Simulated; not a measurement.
# YPd3, PBE: a self-consistent calculation at fixed positions

Program: an electronic-structure code (development build), plane waves with its own PAW datasets. The cell is a known structure type with other elements put in, then strained and with its atoms displaced. It was generated, and needn't be a real material.

## Input

Lengths are in Å, energies in eV and positions fractional. Keys for the starting density, mixing and convergence are left out.

```yaml
crystal:
  lattice:
    - [3.995166, 0.133592, 0.02258]
    - [0.133592, 4.121348, 0.207423]
    - [0.02258, 0.207423, 3.948777]
  atoms:
    - { symbol: "Y", position: [0.98371, 0.995259, 0.007314] }
    - { symbol: Pd, position: [0.994003, 0.51086, 0.48748] }
    - { symbol: Pd, position: [0.527525, 0.992061, 0.504174] }
    - { symbol: Pd, position: [0.513965, 0.483249, 0.004805] }
kpoints:
  mp_grid: { grid: [5, 5, 5], shift: [0.5, 0.0, 0.0] }
magnetization:
  spin_polarized: false
scf:
  occupations: { method: fermi_dirac }
  lower_state_search: "off"
hamiltonian:
  pseudopotentials: { kind: paw }
  xc: pbe
basis:
  ecutwfc: 420
```

## Result

- Free energy: -24769.9810 eV per cell, -6192.4953 eV per atom (its zero depends on the PAW datasets)
- Energy extrapolated to zero smearing: -24769.9521 eV per cell
- Valence electrons: 65
- k-points at the start of the run: 63
- Spin: not polarised

Electrons near each atom are the smooth valence density's integral over a sphere (radii in Å: Y 1.40, Pd 1.40). The spheres may overlap, only waves up to 11 Å⁻¹ are summed, and the values aren't ionic charges.

| Atom | Electrons |
|---|---|
| Y 1 | 9.23 |
| Pd 2 | 17.48 |
| Pd 3 | 17.49 |
| Pd 4 | 17.47 |

Long-wave Fourier components of the smooth valence density, as its integral over the cell times exp(-iG·r), in electrons:

| h k l | d, Å | Re | Im |
|---|---|---|---|
| 0 1 0 | 4.098 | -6.96 | 0.40 |
| 1 0 0 | 3.989 | -6.80 | 4.89 |
| 0 0 1 | 3.933 | -6.96 | -1.47 |
| 0 1 1 | 2.995 | -6.34 | -1.12 |
| 1 1 0 | 2.956 | -6.28 | 2.69 |
| 1 0 1 | 2.810 | -6.23 | -1.90 |
| 1 0 -1 | 2.792 | -6.29 | 0.21 |
| 1 -1 0 | 2.770 | -6.01 | -0.48 |
| 0 1 -1 | 2.703 | -6.04 | -3.47 |
| 1 1 1 | 2.457 | 32.9 | -0.75 |
| 1 -1 -1 | 2.337 | 30.7 | -2.59 |
| 1 1 -1 | 2.279 | 29.9 | -0.79 |
| 1 -1 1 | 2.199 | 28.1 | -2.32 |
| 0 2 0 | 2.049 | 25.7 | 1.50 |

This state isn't known to be the ground state.
